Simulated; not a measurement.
# Hg2Ag2V2HO7, a composed functional: a self-consistent calculation at fixed positions

Program: an electronic-structure code (development build), plane waves with its own PAW datasets. The cell is a crystal's, with a point defect. It was generated, and needn't be a real material.

## Input

Lengths are in Å, energies in eV and positions fractional. Keys for the starting density, mixing and convergence are left out.

```yaml
crystal:
  lattice:
    - [-0.016633, 5.581163, 0.021637]
    - [4.974132, -2.805416, -0.045212]
    - [0.614863, -0.02925, -7.142668]
  atoms:
    - { symbol: Hg, position: [0.01648, 0.023837, 0.505384] }
    - { symbol: Hg, position: [0.038354, 0.023333, 0.984774] }
    - { symbol: Ag, position: [0.625697, 0.2749, 0.251106] }
    - { symbol: Ag, position: [0.355146, 0.723082, 0.733587] }
    - { symbol: V, position: [0.662264, 0.353625, 0.764985] }
    - { symbol: V, position: [0.329375, 0.629528, 0.259217] }
    - { symbol: H, position: [0.351552, 0.282471, 0.757982] }
    - { symbol: O, position: [0.053724, 0.737533, 0.245456] }
    - { symbol: O, position: [0.905924, 0.737267, 0.74292] }
    - { symbol: O, position: [0.177345, 0.247533, 0.275265] }
    - { symbol: O, position: [0.506992, 0.771609, 0.436932] }
    - { symbol: O, position: [0.735453, 0.261404, 0.537804] }
    - { symbol: O, position: [0.761782, 0.22515, 0.959737] }
    - { symbol: O, position: [0.570839, 0.787614, 0.051357] }
kpoints:
  mp_grid: { grid: [4, 4, 3], shift: [0.0, 0.5, 0.5] }
magnetization:
  spin_polarized: false
scf:
  occupations: { method: cold, width: 0.0319 }
  lower_state_search: "off"
hamiltonian:
  pseudopotentials: { kind: paw }
  xc:
    exchange: { pbe: { weight: 1.0, kappa: 1.26, mu: 0.2441 } }
    correlation: pbe
basis:
  ecutwfc: 420
```

## Result

- Free energy: -52819.0298 eV per cell, -3772.7878 eV per atom (its zero depends on the PAW datasets)
- Energy extrapolated to zero smearing: -52819.0296 eV per cell
- Valence electrons: 147
- k-points at the start of the run: 24
- Spin: not polarised

Electrons near each atom are the smooth valence density's integral over a sphere (radii in Å: Hg 1.40, Ag 1.40, V 1.40, H 0.66, O 0.95). The spheres may overlap, only waves up to 11 Å⁻¹ are summed, and the values aren't ionic charges.

| Atom | Electrons |
|---|---|
| Hg 1 | 18.74 |
| Hg 2 | 18.47 |
| Ag 3 | 17.93 |
| Ag 4 | 17.83 |
| V 5 | 13.24 |
| V 6 | 13.77 |
| H 7 | 0.72 |
| O 8 | 5.54 |
| O 9 | 5.61 |
| O 10 | 5.71 |
| O 11 | 5.76 |
| O 12 | 5.58 |
| O 13 | 5.64 |
| O 14 | 5.57 |

Long-wave Fourier components of the smooth valence density, as its integral over the cell times exp(-iG·r), in electrons:

| h k l | d, Å | Re | Im |
|---|---|---|---|
| 0 0 1 | 7.138 | -2.35 | -3.80 |
| 0 1 0 | 4.944 | 15.2 | -1.18 |
| 1 -1 0 | 4.871 | 1.44 | 1.46 |
| 1 0 0 | 4.849 | 1.63 | 1.87 |
| 0 1 1 | 4.253 | -11.0 | 0.15 |
| 1 -1 -1 | 4.125 | 0.48 | -1.31 |
| 1 0 1 | 4.086 | -3.07 | 5.73 |
| 1 0 -1 | 3.941 | 5.24 | -0.26 |
| 1 -1 1 | 3.929 | 2.62 | -4.31 |
| 0 1 -1 | 3.899 | 13.9 | -3.37 |
| 0 0 2 | 3.569 | -17.2 | 3.36 |
| 0 1 2 | 3.030 | 46.8 | -7.35 |
| 1 -1 -2 | 2.954 | 33.0 | 10.8 |
| 1 0 2 | 2.929 | 32.8 | 10.8 |

This state isn't known to be the ground state.
